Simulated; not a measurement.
# La2Pt2Ge2, a composed functional: a self-consistent calculation at fixed positions

Program: an electronic-structure code (development build), plane waves with its own PAW datasets. The cell is a known structure type with other elements put in, then strained and with its atoms displaced. It was generated, and needn't be a real material.

## Input

Lengths are in Å, energies in eV and positions fractional. Keys for the starting density, mixing and convergence are left out.

```yaml
crystal:
  lattice:
    - [4.415218, -0.001636, 0.000996]
    - [-2.209026, 3.826175, 0.000574]
    - [0.001821, 0.002263, 8.072052]
  atoms:
    - { symbol: La, position: [0.052928, 0.075451, 0.998574] }
    - { symbol: La, position: [0.998445, 0.011222, 0.483581] }
    - { symbol: Pt, position: [0.332814, 0.695886, 0.244354] }
    - { symbol: Pt, position: [0.664498, 0.236925, 0.745675] }
    - { symbol: Ge, position: [0.280312, 0.649121, 0.783524] }
    - { symbol: Ge, position: [0.675426, 0.338493, 0.26592] }
kpoints:
  mp_grid: { grid: [5, 5, 3], shift: [0.5, 0.0, 0.0] }
magnetization:
  spin_polarized: false
scf:
  occupations: { method: cold, width: 0.278 }
  lower_state_search: "off"
hamiltonian:
  pseudopotentials: { kind: paw }
  xc:
    exchange: { pbe: { weight: 1.0, kappa: 1.193, mu: 0.1835 } }
    correlation: pbe
basis:
  ecutwfc: 420
```

## Result

- Free energy: -45947.3329 eV per cell, -7657.8888 eV per atom (its zero depends on the PAW datasets)
- Energy extrapolated to zero smearing: -45947.3307 eV per cell
- Valence electrons: 86
- k-points at the start of the run: 38
- Spin: not polarised

Electrons near each atom are the smooth valence density's integral over a sphere (radii in Å: La 1.40, Pt 1.40, Ge 1.40). The spheres may overlap, only waves up to 11 Å⁻¹ are summed, and the values aren't ionic charges.

| Atom | Electrons |
|---|---|
| La 1 | 8.27 |
| La 2 | 8.22 |
| Pt 3 | 17.10 |
| Pt 4 | 17.15 |
| Ge 5 | 13.29 |
| Ge 6 | 13.16 |

Long-wave Fourier components of the smooth valence density, as its integral over the cell times exp(-iG·r), in electrons:

| h k l | d, Å | Re | Im |
|---|---|---|---|
| 0 0 1 | 8.072 | 1.64 | -1.11 |
| 0 0 2 | 4.036 | -36.2 | 6.52 |
| 0 1 0 | 3.825 | -4.82 | -4.24 |
| 1 -1 0 | 3.825 | -22.2 | 4.14 |
| 1 0 0 | 3.823 | -9.19 | -2.90 |
| 0 1 1 | 3.458 | 5.26 | 5.55 |
| 1 -1 1 | 3.457 | -2.64 | -1.68 |
| 1 -1 -1 | 3.457 | 0.84 | 8.33 |
| 0 1 -1 | 3.456 | -8.13 | -2.61 |
| 1 0 1 | 3.456 | -2.02 | -3.35 |
| 1 0 -1 | 3.454 | 1.58 | -7.56 |
| 0 1 2 | 2.777 | 17.4 | -2.68 |
| 1 -1 2 | 2.777 | 31.7 | -2.71 |
| 1 0 2 | 2.776 | 24.3 | -0.96 |

This state isn't known to be the ground state.
